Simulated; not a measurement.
# P8Fe2, revPBE: a self-consistent calculation at fixed positions

Program: an electronic-structure code (development build), plane waves with its own PAW datasets. The cell matches entry 1539131 of the Crystallography Open Database, at 1.030 times its volume per atom.

## Input

Lengths are in Å, energies in eV and positions fractional. Keys for the starting density, mixing and convergence are left out.

```yaml
crystal:
  lattice:
    - [5.055018, 0.0, 0.0]
    - [2.527509, -5.157533, 0.0]
    - [0.0, 0.0, -5.585265]
  atoms:
    - { symbol: P, position: [0.7284, 0.964, 0.698] }
    - { symbol: P, position: [0.2716, 0.036, 0.198] }
    - { symbol: P, position: [0.6924, 0.036, 0.302] }
    - { symbol: P, position: [0.3076, 0.964, 0.802] }
    - { symbol: Fe, position: [0.1741, 0.6518, 0.75] }
    - { symbol: Fe, position: [0.8259, 0.3482, 0.25] }
    - { symbol: P, position: [0.3628, 0.6352, 0.3662] }
    - { symbol: P, position: [0.6372, 0.3648, 0.8662] }
    - { symbol: P, position: [0.998, 0.3648, 0.6338] }
    - { symbol: P, position: [0.002, 0.6352, 0.1338] }
kpoints:
  mp_grid: { grid: [4, 4, 3], shift: [0.0, 0.5, 0.0] }
magnetization:
  spin_polarized: false
scf:
  occupations: { method: gaussian, width: 0.0526 }
  lower_state_search: "off"
hamiltonian:
  pseudopotentials: { kind: paw }
  xc: revpbe
basis:
  ecutwfc: 420
```

## Result

- Free energy: -15035.3130 eV per cell, -1503.5313 eV per atom (its zero depends on the PAW datasets)
- Energy extrapolated to zero smearing: -15035.3130 eV per cell
- Valence electrons: 72
- k-points at the start of the run: 12
- Spin: not polarised

Electrons near each atom are the smooth valence density's integral over a sphere (radii in Å: P 1.39, Fe 1.40). The spheres may overlap, only waves up to 11 Å⁻¹ are summed, and the values aren't ionic charges.

| Atom | Electrons |
|---|---|
| P 1 | 4.96 |
| P 2 | 4.96 |
| P 3 | 4.96 |
| P 4 | 4.96 |
| Fe 5 | 16.57 |
| Fe 6 | 16.57 |
| P 7 | 4.78 |
| P 8 | 4.78 |
| P 9 | 4.78 |
| P 10 | 4.78 |

Long-wave Fourier components of the smooth valence density, as its integral over the cell times exp(-iG·r), in electrons:

| h k l | d, Å | Re | Im |
|---|---|---|---|
| 0 1 0 | 5.157 | -12.2 | 0.00 |
| 1 0 0 | 4.539 | 11.8 | 0.00 |
| 1 1 0 | 4.539 | 11.8 | 0.00 |
| 0 1 1 | 3.789 | -17.4 | 0.00 |
| 0 1 -1 | 3.789 | 17.4 | 0.00 |
| 1 0 1 | 3.523 | 19.3 | -0.59 |
| 1 0 -1 | 3.523 | -19.3 | -0.59 |
| 1 1 1 | 3.523 | -19.3 | -0.59 |
| 1 1 -1 | 3.523 | 19.3 | -0.59 |
| 1 2 0 | 2.843 | -26.1 | 0.00 |
| 1 -1 0 | 2.843 | -26.1 | 0.00 |
| 0 0 2 | 2.793 | -27.5 | 0.00 |
| 0 2 0 | 2.579 | -3.35 | 0.00 |
| 1 2 1 | 2.534 | 2.74 | -3.82 |

This state isn't known to be the ground state.
